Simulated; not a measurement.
# CsF3Ni, r2SCAN with spin-orbit coupling: a self-consistent calculation at fixed positions

Program: an electronic-structure code (development build), plane waves with its own PAW datasets. The cell is a known structure type with other elements put in, at an estimated volume. It was generated, and needn't be a real material.

## Input

Lengths are in Å, energies in eV and positions fractional. Keys for the starting density, mixing and convergence are left out.

```yaml
crystal:
  lattice:
    - [4.056285, 0.0, 0.0]
    - [0.0, 4.056285, 0.0]
    - [0.0, 0.0, 4.056285]
  atoms:
    - { symbol: Cs, position: [0.0, 0.0, 0.0] }
    - { symbol: F, position: [0.0, 0.5, 0.5] }
    - { symbol: F, position: [0.5, 0.0, 0.5] }
    - { symbol: F, position: [0.5, 0.5, 0.0] }
    - { symbol: Ni, position: [0.5, 0.5, 0.5], spin: 2, spin_axis: [0.0, 0.0, 1.0] }
kpoints:
  mp_grid: { grid: [5, 5, 5], shift: [0.0, 0.0, 0.0] }
magnetization:
  noncollinear: true
  spin_orbit: true
scf:
  occupations: { method: fermi_dirac, width: 0.1029 }
hamiltonian:
  pseudopotentials: { kind: paw_fr }
  xc: r2scan
basis:
  ecutwfc: 500
```

## Result

- Free energy: -13949.6911 eV per cell, -2789.9382 eV per atom (its zero depends on the PAW datasets)
- Energy extrapolated to zero smearing: -13949.6911 eV per cell
- Valence electrons: 48
- k-points at the start of the run: 18
- Spin: spinor wavefunctions
- Total spin moment of the cell: about (0.0, 0.0, 2.0) μB

Electrons near each atom are the smooth valence density's integral over a sphere (radii in Å: Cs 1.40, F 0.96, Ni 1.38). The spheres may overlap, only waves up to 11 Å⁻¹ are summed, and the values aren't ionic charges. The spin moments are the program's own, under a smooth weight round each atom that overlaps its neighbours', so an atom can show some of a neighbour's spin and they needn't add up to the total.

| Atom | Electrons | Spin moment (x, y, z), μB |
|---|---|---|
| Cs 1 | 6.81 | 0.00, 0.00, 0.00 |
| F 2 | 6.77 | 0.00, 0.00, 0.17 |
| F 3 | 6.77 | 0.00, 0.00, 0.17 |
| F 4 | 6.77 | 0.00, 0.00, 0.17 |
| Ni 5 | 17.46 | 0.00, 0.00, 1.76 |

Long-wave Fourier components of the smooth valence density, as the integral over the cell of the density times exp(-iG·r), in electrons:

| h k l | d, Å | Re | Im |
|---|---|---|---|
| 0 0 1 | 4.056 | -16.3 | 0.00 |
| 0 1 0 | 4.056 | -16.3 | 0.00 |
| 1 0 0 | 4.056 | -16.3 | 0.00 |
| 0 1 1 | 2.868 | 10.4 | 0.00 |
| 0 1 -1 | 2.868 | 10.4 | 0.00 |
| 1 0 1 | 2.868 | 10.4 | 0.00 |
| 1 0 -1 | 2.868 | 10.4 | 0.00 |
| 1 1 0 | 2.868 | 10.4 | 0.00 |
| 1 -1 0 | 2.868 | 10.4 | 0.00 |
| 1 1 1 | 2.342 | 3.74 | 0.00 |
| 1 1 -1 | 2.342 | 3.74 | 0.00 |
| 1 -1 1 | 2.342 | 3.74 | 0.00 |
| 1 -1 -1 | 2.342 | 3.74 | 0.00 |
| 0 0 2 | 2.028 | 23.5 | 0.00 |

This state isn't known to be the ground state.
